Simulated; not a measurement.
# Pb3O8V2, PBE: a self-consistent calculation at fixed positions

Program: an electronic-structure code (development build), plane waves with its own PAW datasets. The cell is strained, with displaced atoms. It was generated, and needn't be a real material.

## Input

Lengths are in Å, energies in eV and positions fractional. Keys for the starting density, mixing and convergence are left out.

```yaml
crystal:
  lattice:
    - [7.67511078, -0.01626838, -0.05147306]
    - [5.31697554, 5.49668635, -0.06124062]
    - [5.29009392, 2.22249345, 4.99665702]
  atoms:
    - { symbol: Pb, position: [0.99446491, 0.00486058, 0.99449679] }
    - { symbol: O, position: [0.33800531, 0.35201355, 0.3267845] }
    - { symbol: O, position: [0.66548295, 0.65773979, 0.67564375] }
    - { symbol: O, position: [0.28074231, 0.27832267, 0.76213534] }
    - { symbol: O, position: [0.74724111, 0.29013052, 0.27161044] }
    - { symbol: O, position: [0.27989346, 0.73605525, 0.28999107] }
    - { symbol: O, position: [0.72231617, 0.72669314, 0.24161739] }
    - { symbol: O, position: [0.72034986, 0.24241587, 0.71542178] }
    - { symbol: O, position: [0.26142719, 0.72193785, 0.69974065] }
    - { symbol: Pb, position: [0.20961821, 0.21121849, 0.20305513] }
    - { symbol: Pb, position: [0.79844644, 0.79127934, 0.78534208] }
    - { symbol: V, position: [0.40318959, 0.41629739, 0.41514804] }
    - { symbol: V, position: [0.58140193, 0.60496757, 0.58095104] }
kpoints:
  mp_grid: { grid: [4, 4, 4], shift: [0.5, 0.0, 0.0] }
magnetization:
  spin_polarized: false
scf:
  occupations: { method: methfessel_paxton, width: 0.055 }
  lower_state_search: "off"
hamiltonian:
  pseudopotentials: { kind: paw }
  xc: pbe
basis:
  ecutwfc: 420
```

## Result

- Free energy: -46085.5059 eV per cell, -3545.0389 eV per atom (its zero depends on the PAW datasets)
- Energy extrapolated to zero smearing: -46085.5059 eV per cell
- Valence electrons: 116
- k-points at the start of the run: 32
- Spin: not polarised

Electrons near each atom are the smooth valence density's integral over a sphere (radii in Å: Pb 1.40, O 0.95, V 1.40). The spheres may overlap, only waves up to 11 Å⁻¹ are summed, and the values aren't ionic charges.

| Atom | Electrons |
|---|---|
| Pb 1 | 11.63 |
| O 2 | 5.97 |
| O 3 | 5.80 |
| O 4 | 5.64 |
| O 5 | 5.64 |
| O 6 | 5.76 |
| O 7 | 5.66 |
| O 8 | 5.58 |
| O 9 | 5.74 |
| Pb 10 | 11.64 |
| Pb 11 | 11.65 |
| V 12 | 16.08 |
| V 13 | 15.37 |

Long-wave Fourier components of the smooth valence density, as its integral over the cell times exp(-iG·r), in electrons:

| h k l | d, Å | Re | Im |
|---|---|---|---|
| 1 1 1 | 6.810 | -4.78 | -0.40 |
| 1 0 0 | 5.048 | -11.7 | -0.49 |
| 0 1 0 | 5.045 | -12.3 | 1.01 |
| 0 0 1 | 5.042 | -11.7 | 0.21 |
| 1 1 0 | 4.673 | 7.77 | 0.93 |
| 1 0 1 | 4.634 | 7.92 | 1.80 |
| 0 1 1 | 4.610 | 7.85 | -1.01 |
| 2 1 1 | 3.663 | -7.06 | 0.26 |
| 1 2 1 | 3.648 | -7.77 | 3.11 |
| 1 1 2 | 3.628 | -5.63 | -0.44 |
| 2 2 2 | 3.405 | -19.6 | -0.58 |
| 2 2 1 | 3.237 | 32.7 | -1.04 |
| 2 1 2 | 3.212 | 30.6 | 2.26 |
| 1 2 2 | 3.194 | 31.0 | 0.56 |

This state isn't known to be the ground state.
